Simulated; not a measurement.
# Ca2Ti2O6, PBE: a self-consistent calculation at fixed positions

Program: an electronic-structure code (development build), plane waves with its own PAW datasets. The cell is disordered. It was generated, and needn't be a real material.

## Input

Lengths are in Å, energies in eV and positions fractional. Keys for the starting density, mixing and convergence are left out.

```yaml
crystal:
  lattice:
    - [5.553313, -0.668334, 0.745328]
    - [-0.636754, 4.163356, 1.08266]
    - [-0.296483, 0.370346, 5.308318]
  atoms:
    - { symbol: Ca, position: [0.343517, 0.641622, 0.71755] }
    - { symbol: Ca, position: [0.869194, 0.890033, 0.45114] }
    - { symbol: Ti, position: [0.888727, 0.6511, 0.012944] }
    - { symbol: Ti, position: [0.48511, 0.099289, 0.172926] }
    - { symbol: O, position: [0.487036, 0.241685, 0.573637] }
    - { symbol: O, position: [0.459821, 0.608871, 0.130359] }
    - { symbol: O, position: [0.190255, 0.197551, 0.578899] }
    - { symbol: O, position: [0.692044, 0.097506, 0.749808] }
    - { symbol: O, position: [0.177661, 0.34058, 0.162941] }
    - { symbol: O, position: [0.243541, 0.034657, 0.882404] }
kpoints:
  mp_grid: { grid: [4, 5, 4], shift: [0.5, 0.5, 0.0] }
magnetization:
  spin_polarized: false
scf:
  occupations: { method: fermi_dirac }
  lower_state_search: "off"
hamiltonian:
  pseudopotentials: { kind: paw }
  xc: pbe
basis:
  ecutwfc: 420
```

## Result

- Free energy: -12026.5849 eV per cell, -1202.6585 eV per atom (its zero depends on the PAW datasets)
- Energy extrapolated to zero smearing: -12026.4454 eV per cell
- Valence electrons: 80
- k-points at the start of the run: 40
- Spin: not polarised

Electrons near each atom are the smooth valence density's integral over a sphere (radii in Å: Ca 1.40, Ti 1.40, O 0.95). The spheres may overlap, only waves up to 11 Å⁻¹ are summed, and the values aren't ionic charges.

| Atom | Electrons |
|---|---|
| Ca 1 | 8.88 |
| Ca 2 | 8.78 |
| Ti 3 | 10.76 |
| Ti 4 | 10.96 |
| O 5 | 5.59 |
| O 6 | 5.59 |
| O 7 | 5.58 |
| O 8 | 5.55 |
| O 9 | 5.58 |
| O 10 | 5.65 |

Long-wave Fourier components of the smooth valence density, as its integral over the cell times exp(-iG·r), in electrons:

| h k l | d, Å | Re | Im |
|---|---|---|---|
| 1 0 0 | 5.434 | -9.32 | -7.36 |
| 0 0 1 | 4.985 | 6.28 | 1.28 |
| 1 0 1 | 3.990 | 2.86 | -0.28 |
| 0 1 0 | 3.973 | 7.25 | -3.13 |
| 0 1 1 | 3.821 | -8.91 | 9.01 |
| 1 -1 0 | 3.701 | 6.47 | -4.96 |
| 1 0 -1 | 3.422 | -3.01 | -1.54 |
| 1 -1 -1 | 3.344 | -5.53 | -3.50 |
| 1 1 1 | 2.946 | -6.37 | 3.37 |
| 1 1 0 | 2.870 | -10.7 | 11.1 |
| 2 0 0 | 2.717 | 0.37 | 11.3 |
| 1 -1 1 | 2.701 | -8.29 | -8.85 |
| 0 1 -1 | 2.685 | -5.56 | 3.86 |
| 2 -1 0 | 2.579 | 15.6 | -5.94 |

This state isn't known to be the ground state.
